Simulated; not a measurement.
# Co2O2, r2SCAN: a self-consistent calculation at fixed positions

Program: an electronic-structure code (development build), plane waves with its own PAW datasets. The cell is a known structure type with other elements put in, at an estimated volume. It was generated, and needn't be a real material.

## Input

Lengths are in Å, energies in eV and positions fractional. Keys for the starting density, mixing and convergence are left out.

```yaml
crystal:
  lattice:
    - [2.141756, 2.141756, 4.283512]
    - [-2.141756, 2.141756, 0.0]
    - [2.141756, 2.141756, 0.0]
  atoms:
    - { symbol: Co, position: [0.0, 0.0, 0.0], spin: 3.0 }
    - { symbol: Co, position: [0.5, 0.5, 0.0], spin: 3.0 }
    - { symbol: O, position: [0.0, 0.5, 0.5], spin: 0.0 }
    - { symbol: O, position: [0.5, 0.0, 0.5], spin: 0.0 }
kpoints:
  mp_grid: { grid: [4, 6, 7], shift: [0.0, 0.5, 0.0] }
magnetization:
  spin_polarized: true
scf:
  occupations: { method: fermi_dirac, width: 0.0338 }
hamiltonian:
  pseudopotentials: { kind: paw }
  xc: r2scan
basis:
  ecutwfc: 500
```

## Result

- Free energy: -11399.1451 eV per cell, -2849.7863 eV per atom (its zero depends on the PAW datasets)
- Energy extrapolated to zero smearing: -11399.1451 eV per cell
- Valence electrons: 46
- k-points at the start of the run: 45
- Spin: collinear
- Total spin moment of the cell: about 6.0 μB

Electrons near each atom are the smooth valence density's integral over a sphere (radii in Å: Co 1.39, O 0.95). The spheres may overlap, only waves up to 11 Å⁻¹ are summed, and the values aren't ionic charges. The spin moments are the program's own, from other spheres that don't overlap.

| Atom | Electrons | Spin moment, μB |
|---|---|---|
| Co 1 | 16.44 | 2.61 |
| Co 2 | 16.44 | 2.61 |
| O 3 | 5.78 | 0.27 |
| O 4 | 5.78 | 0.27 |

Long-wave Fourier components of the smooth valence density, as its integral over the cell times exp(-iG·r), in electrons:

| h k l | d, Å | Re | Im |
|---|---|---|---|
| 0 0 1 | 2.473 | 14.7 | 0.00 |
| 1 1 0 | 2.473 | 14.6 | 0.00 |
| 1 -1 0 | 2.473 | 14.6 | 0.00 |
| 2 0 1 | 2.473 | 14.6 | 0.00 |
| 1 1 1 | 2.142 | 26.9 | 0.00 |
| 1 -1 1 | 2.142 | 26.9 | 0.00 |
| 2 0 0 | 2.142 | 26.9 | 0.00 |
| 0 2 0 | 1.514 | 18.0 | 0.00 |
| 1 1 -1 | 1.514 | 18.3 | 0.00 |
| 1 -1 -1 | 1.514 | 18.3 | 0.00 |
| 2 0 2 | 1.514 | 18.3 | 0.00 |
| 3 1 1 | 1.514 | 18.0 | 0.00 |
| 3 -1 1 | 1.514 | 18.0 | 0.00 |
| 0 2 1 | 1.292 | 9.27 | 0.00 |

This state isn't known to be the ground state.
